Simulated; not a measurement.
# Mo2C3Er2, r2SCAN +U: a self-consistent calculation at fixed positions

Program: an electronic-structure code (development build), plane waves with its own PAW datasets. The cell is strained, with displaced atoms. It was generated, and needn't be a real material.

## Input

Lengths are in Å, energies in eV and positions fractional. Keys for the starting density, mixing and convergence are left out.

```yaml
crystal:
  lattice:
    - [-0.03035, 3.291011, 0.008912]
    - [5.827112, -1.698517, -0.010501]
    - [2.062866, -0.032913, -5.268727]
  symmetry: { detect: false, time_reversal: true }
  atoms:
    - { symbol: Mo, position: [0.159132, 0.297111, 0.666143] }
    - { symbol: Mo, position: [0.851142, 0.668377, 0.331981] }
    - { symbol: C, position: [0.024726, 0.999255, 0.994371] }
    - { symbol: Er, position: [0.407009, 0.788962, 0.822704] }
    - { symbol: Er, position: [0.597463, 0.212298, 0.160704] }
    - { symbol: C, position: [0.727926, 0.501998, 0.743319] }
    - { symbol: C, position: [0.216353, 0.484345, 0.272587] }
kpoints:
  mp_grid: { grid: [6, 4, 4], shift: [0.0, 0.0, 0.0] }
magnetization:
  spin_polarized: false
scf:
  occupations: { method: methfessel_paxton, width: 0.0123 }
hamiltonian:
  pseudopotentials: { kind: paw }
  xc: r2scan
  hubbard: { projectors: atomic, sites: [{ species: Er, l: f, u_eff: 5.88 }] }
basis:
  ecutwfc: 500
```

## Result

- Free energy: -34881.9160 eV per cell, -4983.1309 eV per atom (its zero depends on the PAW datasets)
- Energy extrapolated to zero smearing: -34881.9160 eV per cell
- Valence electrons: 84
- k-points at the start of the run: 52
- Spin: not polarised

Electrons near each atom are the smooth valence density's integral over a sphere (radii in Å: Mo 1.40, C 1.06, Er 1.40). The spheres may overlap, only waves up to 11 Å⁻¹ are summed, and the values aren't ionic charges.

| Atom | Electrons |
|---|---|
| Mo 1 | 13.06 |
| Mo 2 | 13.04 |
| C 3 | 3.90 |
| Er 4 | 20.25 |
| Er 5 | 20.30 |
| C 6 | 3.88 |
| C 7 | 4.02 |

Eigenvalues of the Hubbard occupation matrices (for one spin):

- Er 4 4f: 0.00 0.94 0.95 0.98 0.99 0.99 1.00
- Er 5 4f: 0.00 0.95 0.95 0.97 0.99 0.99 1.00

Long-wave Fourier components of the smooth valence density, as its integral over the cell times exp(-iG·r), in electrons:

| h k l | d, Å | Re | Im |
|---|---|---|---|
| 0 1 0 | 5.409 | -3.33 | -1.31 |
| 0 0 1 | 5.266 | 9.97 | 1.05 |
| 0 1 1 | 4.737 | -1.82 | 1.29 |
| 0 1 -1 | 3.229 | 23.0 | -2.71 |
| 1 -1 0 | 3.162 | -11.3 | -1.45 |
| 1 0 0 | 3.135 | -13.0 | -0.33 |
| 0 2 1 | 2.869 | -25.4 | -1.92 |
| 1 -1 -1 | 2.855 | 10.7 | -2.67 |
| 1 0 1 | 2.822 | 6.47 | -0.90 |
| 0 1 2 | 2.805 | -28.1 | -3.76 |
| 0 2 0 | 2.705 | -26.9 | -1.46 |
| 0 0 2 | 2.633 | -22.6 | -0.93 |
| 1 -1 1 | 2.586 | -31.7 | 0.84 |
| 1 0 -1 | 2.582 | -30.5 | 2.58 |

This state isn't known to be the ground state.
